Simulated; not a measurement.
# Si2Cd2Ga4, a composed functional: a self-consistent calculation at fixed positions

Program: an electronic-structure code (development build), plane waves with its own PAW datasets. The cell is a known structure type with other elements put in, then strained and with its atoms displaced. It was generated, and needn't be a real material.

## Input

Lengths are in Å, energies in eV and positions fractional. Keys for the starting density, mixing and convergence are left out.

```yaml
crystal:
  lattice:
    - [0.03565, 5.793762, 0.011309]
    - [5.779759, 0.03565, -0.014973]
    - [2.921749, 2.904098, -5.393859]
  atoms:
    - { symbol: Si, position: [0.495558, 0.503537, 0.013718] }
    - { symbol: Si, position: [0.27506, 0.759891, 0.476549] }
    - { symbol: Cd, position: [0.025112, 0.012439, 0.98871] }
    - { symbol: Cd, position: [0.74639, 0.253342, 0.490788] }
    - { symbol: Ga, position: [0.3648, 0.422565, 0.752772] }
    - { symbol: Ga, position: [0.609718, 0.12754, 0.238381] }
    - { symbol: Ga, position: [0.869356, 0.865994, 0.738381] }
    - { symbol: Ga, position: [0.125881, 0.619541, 0.264527] }
kpoints:
  mp_grid: { grid: [4, 4, 4], shift: [0.5, 0.5, 0.5] }
magnetization:
  spin_polarized: false
scf:
  occupations: { method: methfessel_paxton, width: 0.0314 }
  lower_state_search: "off"
hamiltonian:
  pseudopotentials: { kind: paw }
  xc:
    exchange: { pbe: { weight: 1.0, kappa: 0.545, mu: 0.2539 } }
    correlation: lyp
basis:
  ecutwfc: 420
```

## Result

- Free energy: -32982.3087 eV per cell, -4122.7886 eV per atom (its zero depends on the PAW datasets)
- Energy extrapolated to zero smearing: -32982.3085 eV per cell
- Valence electrons: 100
- k-points at the start of the run: 32
- Spin: not polarised

Electrons near each atom are the smooth valence density's integral over a sphere (radii in Å: Si 1.40, Cd 1.40, Ga 1.40). The spheres may overlap, only waves up to 11 Å⁻¹ are summed, and the values aren't ionic charges.

| Atom | Electrons |
|---|---|
| Si 1 | 3.42 |
| Si 2 | 3.49 |
| Cd 3 | 18.96 |
| Cd 4 | 18.97 |
| Ga 5 | 12.26 |
| Ga 6 | 12.29 |
| Ga 7 | 12.11 |
| Ga 8 | 12.29 |

Long-wave Fourier components of the smooth valence density, as its integral over the cell times exp(-iG·r), in electrons:

| h k l | d, Å | Re | Im |
|---|---|---|---|
| 0 0 1 | 5.392 | -0.84 | -0.39 |
| 1 0 0 | 5.112 | 13.0 | 10.7 |
| 0 1 1 | 5.105 | 11.2 | 10.6 |
| 1 0 1 | 5.095 | 13.2 | -14.3 |
| 0 1 0 | 5.083 | 11.4 | -13.1 |
| 1 1 1 | 4.117 | 0.17 | -1.72 |
| 1 -1 0 | 4.067 | -0.68 | 1.09 |
| 1 1 2 | 3.274 | 31.4 | -36.9 |
| 1 1 0 | 3.271 | 31.0 | 34.1 |
| 1 -1 -1 | 3.257 | 34.4 | -39.7 |
| 1 -1 1 | 3.237 | 26.6 | 38.3 |
| 1 0 -1 | 3.060 | 10.7 | -16.1 |
| 0 1 2 | 3.060 | 14.8 | -16.7 |
| 1 0 2 | 3.049 | 14.4 | 14.2 |

This state isn't known to be the ground state.
